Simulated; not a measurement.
# Ge4Rh4Tb2, PBE: a self-consistent calculation at fixed positions

Program: an electronic-structure code (development build), plane waves with its own PAW datasets. The cell is disordered. It was generated, and needn't be a real material.

## Input

Lengths are in Å, energies in eV and positions fractional. Keys for the starting density, mixing and convergence are left out.

```yaml
crystal:
  lattice:
    - [5.582449, 0.658422, -1.482045]
    - [-0.411799, 5.885037, 0.946703]
    - [-0.227587, 0.227135, 5.941425]
  atoms:
    - { symbol: Ge, position: [0.067919, 0.531296, 0.080823] }
    - { symbol: Ge, position: [0.589591, 0.38773, 0.85963] }
    - { symbol: Ge, position: [0.960751, 0.271247, 0.819827] }
    - { symbol: Ge, position: [0.308317, 0.765065, 0.377168] }
    - { symbol: Rh, position: [0.371073, 0.12959, 0.105186] }
    - { symbol: Rh, position: [0.912576, 0.576433, 0.422073] }
    - { symbol: Rh, position: [0.842779, 0.022159, 0.180548] }
    - { symbol: Rh, position: [0.45674, 0.693316, 0.037779] }
    - { symbol: Tb, position: [0.248646, 0.166799, 0.545751] }
    - { symbol: Tb, position: [0.758052, 0.862943, 0.708337] }
kpoints:
  mp_grid: { grid: [3, 3, 3], shift: [0.0, 0.0, 0.5] }
magnetization:
  spin_polarized: false
scf:
  occupations: { method: methfessel_paxton, width: 0.0173 }
  lower_state_search: "off"
hamiltonian:
  pseudopotentials: { kind: paw }
  xc: pbe
basis:
  ecutwfc: 420
```

## Result

- Free energy: -62669.5126 eV per cell, -6266.9513 eV per atom (its zero depends on the PAW datasets)
- Energy extrapolated to zero smearing: -62669.5129 eV per cell
- Valence electrons: 162
- k-points at the start of the run: 14
- Spin: not polarised

Electrons near each atom are the smooth valence density's integral over a sphere (radii in Å: Ge 1.40, Rh 1.40, Tb 1.40). The spheres may overlap, only waves up to 11 Å⁻¹ are summed, and the values aren't ionic charges.

| Atom | Electrons |
|---|---|
| Ge 1 | 13.18 |
| Ge 2 | 13.18 |
| Ge 3 | 13.35 |
| Ge 4 | 13.08 |
| Rh 5 | 16.28 |
| Rh 6 | 16.23 |
| Rh 7 | 16.16 |
| Rh 8 | 16.23 |
| Tb 9 | 16.99 |
| Tb 10 | 16.97 |

Long-wave Fourier components of the smooth valence density, as the integral over the cell of the density times exp(-iG·r), in electrons:

| h k l | d, Å | Re | Im |
|---|---|---|---|
| 0 1 0 | 5.843 | 3.10 | 0.65 |
| 0 0 1 | 5.574 | 14.7 | -6.74 |
| 1 0 0 | 5.557 | 5.59 | -1.67 |
| 1 0 -1 | 4.683 | 3.36 | 8.57 |
| 0 1 1 | 4.533 | 9.04 | -11.7 |
| 1 1 0 | 4.166 | -19.1 | -7.14 |
| 1 -1 0 | 3.900 | 1.48 | 7.44 |
| 1 -1 -1 | 3.889 | -2.25 | -3.86 |
| 0 1 -1 | 3.669 | -22.1 | -4.73 |
| 1 0 1 | 3.460 | -32.7 | 3.65 |
| 1 1 -1 | 3.458 | 10.5 | 5.76 |
| 1 1 1 | 3.228 | 22.9 | 2.93 |
| 0 2 0 | 2.922 | -8.17 | -17.4 |
| 1 0 -2 | 2.849 | -1.41 | -33.1 |

This state isn't known to be the ground state. Spin polarisation was switched off, and a magnetic state may lie much lower.
